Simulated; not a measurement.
# Na2O2NiPtTe2, a composed functional: a self-consistent calculation at fixed positions

Program: an electronic-structure code (development build), plane waves with its own PAW datasets. The cell is a stack of two films. It was generated, and needn't be a real material.

## Input

Lengths are in Å, energies in eV and positions fractional. Keys for the starting density, mixing and convergence are left out.

```yaml
crystal:
  lattice:
    - [4.18451, -0.007366, -0.091966]
    - [2.084968, 4.215237, -0.032718]
    - [-0.167811, 0.024466, 7.703583]
  atoms:
    - { symbol: Na, position: [0.577098, 0.704327, 0.071501] }
    - { symbol: Na, position: [0.894604, 0.050125, 0.244103] }
    - { symbol: O, position: [0.120938, 0.611206, 0.089266] }
    - { symbol: O, position: [0.360491, 0.112703, 0.230237] }
    - { symbol: Ni, position: [0.185312, 0.487682, 0.393621] }
    - { symbol: Pt, position: [0.191686, 0.97024, 0.737127] }
    - { symbol: Te, position: [0.543241, 0.299706, 0.863894] }
    - { symbol: Te, position: [0.862844, 0.644741, 0.602774] }
kpoints:
  mp_grid: { grid: [5, 4, 3], shift: [0.0, 0.5, 0.5] }
magnetization:
  spin_polarized: false
scf:
  occupations: { method: fermi_dirac, width: 0.0353 }
  lower_state_search: "off"
hamiltonian:
  pseudopotentials: { kind: paw }
  xc: { exchange: { b88: 0.11, rpbe: 0.89 }, correlation: lyp }
basis:
  ecutwfc: 420
```

## Result

- Free energy: -36458.2774 eV per cell, -4557.2847 eV per atom (its zero depends on the PAW datasets)
- Energy extrapolated to zero smearing: -36458.2639 eV per cell
- Valence electrons: 98
- k-points at the start of the run: 30
- Spin: not polarised

Electrons near each atom are the smooth valence density's integral over a sphere (radii in Å: Na 1.40, O 0.95, Ni 1.38, Pt 1.40, Te 1.40). The spheres may overlap, only waves up to 11 Å⁻¹ are summed, and the values aren't ionic charges.

| Atom | Electrons |
|---|---|
| Na 1 | 8.87 |
| Na 2 | 8.75 |
| O 3 | 5.51 |
| O 4 | 5.54 |
| Ni 5 | 17.91 |
| Pt 6 | 17.02 |
| Te 7 | 14.11 |
| Te 8 | 14.47 |

Long-wave Fourier components of the smooth valence density, as its integral over the cell times exp(-iG·r), in electrons:

| h k l | d, Å | Re | Im |
|---|---|---|---|
| 0 0 1 | 7.698 | -3.27 | 4.53 |
| 0 1 0 | 4.219 | -7.62 | 4.38 |
| 0 0 2 | 3.849 | -13.3 | 0.65 |
| 1 0 0 | 3.752 | 6.92 | -14.0 |
| 1 1 0 | 3.742 | -5.32 | 11.4 |
| 0 1 1 | 3.709 | 8.32 | 2.72 |
| 0 1 -1 | 3.690 | 10.5 | -11.8 |
| 1 0 -1 | 3.430 | -16.2 | 11.0 |
| 1 1 -1 | 3.414 | 2.29 | -13.7 |
| 1 1 1 | 3.318 | 26.8 | 1.46 |
| 1 0 1 | 3.318 | -22.7 | 2.37 |
| 0 1 2 | 2.852 | -3.35 | 2.12 |
| 0 1 -2 | 2.835 | -49.3 | 19.6 |
| 1 0 -2 | 2.745 | -17.4 | 14.8 |

This state isn't known to be the ground state.
